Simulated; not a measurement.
# TlSc3B, r2SCAN: a self-consistent calculation at fixed positions

Program: an electronic-structure code (development build), plane waves with its own PAW datasets. The cell matches entry 1511325 of the Crystallography Open Database, at 1.048 times its volume per atom.

## Input

Lengths are in Å, energies in eV and positions fractional. Keys for the starting density, mixing and convergence are left out.

```yaml
crystal:
  lattice:
    - [4.590796, 0.0, 0.0]
    - [0.0, 4.590796, 0.0]
    - [0.0, 0.0, 4.590796]
  atoms:
    - { symbol: Tl, position: [0.0, 0.0, 0.0] }
    - { symbol: Sc, position: [0.0, 0.5, 0.5] }
    - { symbol: Sc, position: [0.5, 0.0, 0.5] }
    - { symbol: Sc, position: [0.5, 0.5, 0.0] }
    - { symbol: B, position: [0.5, 0.5, 0.5] }
kpoints:
  mp_grid: { grid: [4, 4, 4], shift: [0.0, 0.0, 0.0] }
magnetization:
  spin_polarized: false
scf:
  occupations: { method: fermi_dirac }
  lower_state_search: "off"
hamiltonian:
  pseudopotentials: { kind: paw }
  xc: r2scan
basis:
  ecutwfc: 500
```

## Result

- Free energy: -18039.1126 eV per cell, -3607.8225 eV per atom (its zero depends on the PAW datasets)
- Energy extrapolated to zero smearing: -18039.0567 eV per cell
- Valence electrons: 49
- k-points at the start of the run: 10
- Spin: not polarised

Electrons near each atom are the smooth valence density's integral over a sphere (radii in Å: Tl 1.40, Sc 1.40, B 1.15). The spheres may overlap, only waves up to 11 Å⁻¹ are summed, and the values aren't ionic charges.

| Atom | Electrons |
|---|---|
| Tl 1 | 11.46 |
| Sc 2 | 9.61 |
| Sc 3 | 9.61 |
| Sc 4 | 9.61 |
| B 5 | 3.04 |

Long-wave Fourier components of the smooth valence density, as its integral over the cell times exp(-iG·r), in electrons:

| h k l | d, Å | Re | Im |
|---|---|---|---|
| 0 0 1 | 4.591 | -0.94 | 0.00 |
| 0 1 0 | 4.591 | -0.94 | 0.00 |
| 1 0 0 | 4.591 | -0.94 | 0.00 |
| 0 1 1 | 3.246 | 2.64 | 0.00 |
| 0 1 -1 | 3.246 | 2.64 | 0.00 |
| 1 0 1 | 3.246 | 2.64 | 0.00 |
| 1 0 -1 | 3.246 | 2.64 | 0.00 |
| 1 1 0 | 3.246 | 2.64 | 0.00 |
| 1 -1 0 | 3.246 | 2.64 | 0.00 |
| 1 1 1 | 2.651 | 21.6 | 0.00 |
| 1 1 -1 | 2.651 | 21.6 | 0.00 |
| 1 -1 1 | 2.651 | 21.6 | 0.00 |
| 1 -1 -1 | 2.651 | 21.6 | 0.00 |
| 0 0 2 | 2.295 | 20.0 | 0.00 |

This state isn't known to be the ground state.
